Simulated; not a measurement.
# Mg2V4O8, r2SCAN: a self-consistent calculation at fixed positions

Program: an electronic-structure code (development build), plane waves with its own PAW datasets. The cell is a known structure type with other elements put in, at an estimated volume. It was generated, and needn't be a real material.

## Input

Lengths are in Å, energies in eV and positions fractional. Keys for the starting density, mixing and convergence are left out.

```yaml
crystal:
  lattice:
    - [0.0, 4.19366627, 4.19366627]
    - [4.19366627, 0.0, 4.19366627]
    - [4.19366627, 4.19366627, 0.0]
  atoms:
    - { symbol: Mg, position: [0.0, 0.0, 0.0] }
    - { symbol: Mg, position: [0.25, 0.25, 0.25] }
    - { symbol: V, position: [0.625, 0.625, 0.625] }
    - { symbol: V, position: [0.125, 0.625, 0.625] }
    - { symbol: V, position: [0.625, 0.625, 0.125] }
    - { symbol: V, position: [0.625, 0.125, 0.625] }
    - { symbol: O, position: [0.389, 0.389, 0.389] }
    - { symbol: O, position: [0.417, 0.861, 0.861] }
    - { symbol: O, position: [0.389, 0.389, 0.833] }
    - { symbol: O, position: [0.861, 0.417, 0.861] }
    - { symbol: O, position: [0.833, 0.389, 0.389] }
    - { symbol: O, position: [0.861, 0.861, 0.861] }
    - { symbol: O, position: [0.389, 0.833, 0.389] }
    - { symbol: O, position: [0.861, 0.861, 0.417] }
kpoints:
  mp_grid: { grid: [4, 4, 4], shift: [0.0, 0.0, 0.0] }
magnetization:
  spin_polarized: false
scf:
  occupations: { method: fermi_dirac }
  lower_state_search: "off"
hamiltonian:
  pseudopotentials: { kind: paw }
  xc: r2scan
basis:
  ecutwfc: 500
```

## Result

- Free energy: -20083.8522 eV per cell, -1434.5609 eV per atom (its zero depends on the PAW datasets)
- Energy extrapolated to zero smearing: -20083.5751 eV per cell
- Valence electrons: 120
- k-points at the start of the run: 8
- Spin: not polarised

Electrons near each atom are the smooth valence density's integral over a sphere (radii in Å: Mg 1.40, V 1.40, O 0.95). The spheres may overlap, only waves up to 11 Å⁻¹ are summed, and the values aren't ionic charges.

| Atom | Electrons |
|---|---|
| Mg 1 | 9.50 |
| Mg 2 | 9.50 |
| V 3 | 13.07 |
| V 4 | 13.07 |
| V 5 | 13.07 |
| V 6 | 13.07 |
| O 7 | 5.83 |
| O 8 | 5.83 |
| O 9 | 5.83 |
| O 10 | 5.83 |
| O 11 | 5.83 |
| O 12 | 5.83 |
| O 13 | 5.83 |
| O 14 | 5.83 |

Long-wave Fourier components of the smooth valence density, as its integral over the cell times exp(-iG·r), in electrons:

| h k l | d, Å | Re | Im |
|---|---|---|---|
| 0 0 1 | 4.842 | -10.6 | 10.6 |
| 0 1 0 | 4.842 | -10.6 | 10.6 |
| 1 0 0 | 4.842 | -10.6 | 10.6 |
| 1 1 1 | 4.842 | -10.6 | -10.6 |
| 0 1 -1 | 2.965 | 15.1 | 0.00 |
| 1 0 -1 | 2.965 | 15.1 | 0.00 |
| 1 1 2 | 2.965 | 15.1 | 0.00 |
| 1 2 1 | 2.965 | 15.1 | 0.00 |
| 1 -1 0 | 2.965 | 15.1 | 0.00 |
| 2 1 1 | 2.965 | 15.1 | 0.00 |
| 0 1 2 | 2.529 | 15.9 | 15.9 |
| 0 2 1 | 2.529 | 15.9 | 15.9 |
| 1 0 2 | 2.529 | 15.9 | 15.9 |
| 1 2 2 | 2.529 | 15.9 | -15.9 |

This state isn't known to be the ground state.
